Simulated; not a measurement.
# LuCl2, a composed functional: a self-consistent calculation at fixed positions

Program: an electronic-structure code (development build), plane waves with its own PAW datasets. The system is an isolated atom, molecule or cluster in a periodic box.

## Input

Lengths are in Å, energies in eV and positions fractional. Keys for the starting density, mixing and convergence are left out.

```yaml
crystal:
  lattice:
    - [13.438563, 0.0, 0.0]
    - [0.0, 10.710041, 0.0]
    - [0.0, 0.0, 11.773337]
  atoms:
    - { symbol: Lu, position: [0.539093885, 0.442734719, 0.588130127] }
    - { symbol: Cl, position: [0.647156711, 0.538896881, 0.402749624] }
    - { symbol: Cl, position: [0.352843289, 0.557265281, 0.597250376] }
kpoints:
  mp_grid: { grid: [1, 1, 1], shift: [0.0, 0.0, 0.0] }
magnetization:
  spin_polarized: true
scf:
  occupations: { method: fermi_dirac }
hamiltonian:
  pseudopotentials: { kind: paw }
  xc: { exchange: rpbe, correlation: pbe }
basis:
  ecutwfc: 420
```

## Result

- Free energy: -16913.5367 eV per cell, -5637.8456 eV per atom (its zero depends on the PAW datasets)
- Energy extrapolated to zero smearing: -16913.5309 eV per cell
- Valence electrons: 39
- k-points at the start of the run: 1
- Spin: collinear
- Total spin moment of the cell: about -1.0 μB

Electrons near each atom are the smooth valence density's integral over a sphere (radii in Å: Lu 1.40, Cl 1.28). The spheres may overlap, only waves up to 11 Å⁻¹ are summed, and the values aren't ionic charges. The spin moments are the program's own, from other spheres that don't overlap.

| Atom | Electrons | Spin moment, μB |
|---|---|---|
| Lu 1 | 22.50 | -0.21 |
| Cl 2 | 6.12 | -0.03 |
| Cl 3 | 6.12 | -0.03 |

Long-wave Fourier components of the smooth valence density, as its integral over the cell times exp(-iG·r), in electrons:

| h k l | d, Å | Re | Im |
|---|---|---|---|
| 1 0 0 | 13.439 | -31.5 | 5.76 |
| 0 0 1 | 11.773 | -31.5 | 12.4 |
| 0 1 0 | 10.710 | -35.1 | -4.11 |
| 1 0 1 | 8.856 | 28.9 | -16.5 |
| 1 0 -1 | 8.856 | 22.4 | 6.95 |
| 1 1 0 | 8.376 | 31.0 | 0.01 |
| 1 -1 0 | 8.376 | 25.9 | -10.8 |
| 0 1 1 | 7.922 | 32.2 | -7.47 |
| 0 1 -1 | 7.922 | 24.7 | 14.7 |
| 1 1 1 | 6.825 | -31.9 | 13.1 |
| 1 1 -1 | 6.825 | -18.6 | -13.4 |
| 1 -1 1 | 6.825 | -20.3 | 16.9 |
| 1 -1 -1 | 6.825 | -22.0 | 1.20 |
| 2 0 0 | 6.719 | 16.2 | -10.5 |

This state isn't known to be the ground state.
